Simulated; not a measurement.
# Pb2C2O6, PBEsol: a self-consistent calculation at fixed positions

Program: an electronic-structure code (development build), plane waves with its own PAW datasets. The cell is a known structure type with other elements put in, at an estimated volume. It was generated, and needn't be a real material.

## Input

Lengths are in Å, energies in eV and positions fractional. Keys for the starting density, mixing and convergence are left out.

```yaml
crystal:
  lattice:
    - [4.153018, 0.0, 0.0]
    - [0.0, 4.916326, 0.0]
    - [-1.651279, 0.0, 5.668967]
  atoms:
    - { symbol: Pb, position: [0.6458, 0.25, 0.2806] }
    - { symbol: Pb, position: [0.3542, 0.75, 0.7194] }
    - { symbol: C, position: [0.0857, 0.75, 0.1756] }
    - { symbol: C, position: [0.9143, 0.25, 0.8244] }
    - { symbol: O, position: [0.7408, 0.75, 0.1409] }
    - { symbol: O, position: [0.2592, 0.25, 0.8591] }
    - { symbol: O, position: [0.1996, 0.527, 0.3269] }
    - { symbol: O, position: [0.8004, 0.027, 0.6731] }
    - { symbol: O, position: [0.8004, 0.473, 0.6731] }
    - { symbol: O, position: [0.1996, 0.973, 0.3269] }
kpoints:
  mp_grid: { grid: [5, 4, 3], shift: [0.5, 0.5, 0.0] }
magnetization:
  spin_polarized: false
scf:
  occupations: { method: fermi_dirac }
  lower_state_search: "off"
hamiltonian:
  pseudopotentials: { kind: paw }
  xc: pbesol
basis:
  ecutwfc: 420
```

## Result

- Free energy: -27360.0954 eV per cell, -2736.0095 eV per atom (its zero depends on the PAW datasets)
- Energy extrapolated to zero smearing: -27360.0583 eV per cell
- Valence electrons: 72
- k-points at the start of the run: 16
- Spin: not polarised

Electrons near each atom are the smooth valence density's integral over a sphere (radii in Å: Pb 1.40, C 1.06, O 0.95). The spheres may overlap, only waves up to 11 Å⁻¹ are summed, and the values aren't ionic charges.

| Atom | Electrons |
|---|---|
| Pb 1 | 11.86 |
| Pb 2 | 11.86 |
| C 3 | 4.84 |
| C 4 | 4.84 |
| O 5 | 5.76 |
| O 6 | 5.76 |
| O 7 | 5.77 |
| O 8 | 5.77 |
| O 9 | 5.77 |
| O 10 | 5.77 |

Long-wave Fourier components of the smooth valence density, as its integral over the cell times exp(-iG·r), in electrons:

| h k l | d, Å | Re | Im |
|---|---|---|---|
| 0 0 1 | 5.669 | -4.67 | 0.00 |
| 1 0 0 | 3.987 | -1.24 | 0.00 |
| 1 0 -1 | 3.800 | -1.96 | 0.00 |
| 0 1 1 | 3.714 | -2.63 | 0.00 |
| 0 1 -1 | 3.714 | 2.63 | 0.00 |
| 1 1 0 | 3.097 | 8.24 | 0.00 |
| 1 -1 0 | 3.097 | -8.24 | 0.00 |
| 1 1 -1 | 3.006 | -20.6 | 0.00 |
| 1 -1 -1 | 3.006 | 20.6 | 0.00 |
| 1 0 1 | 2.902 | 1.92 | 0.00 |
| 0 0 2 | 2.834 | -26.7 | 0.00 |
| 1 0 -2 | 2.693 | -12.7 | 0.00 |
| 1 1 1 | 2.499 | 2.76 | 0.00 |
| 1 -1 1 | 2.499 | -2.76 | 0.00 |

This state isn't known to be the ground state.
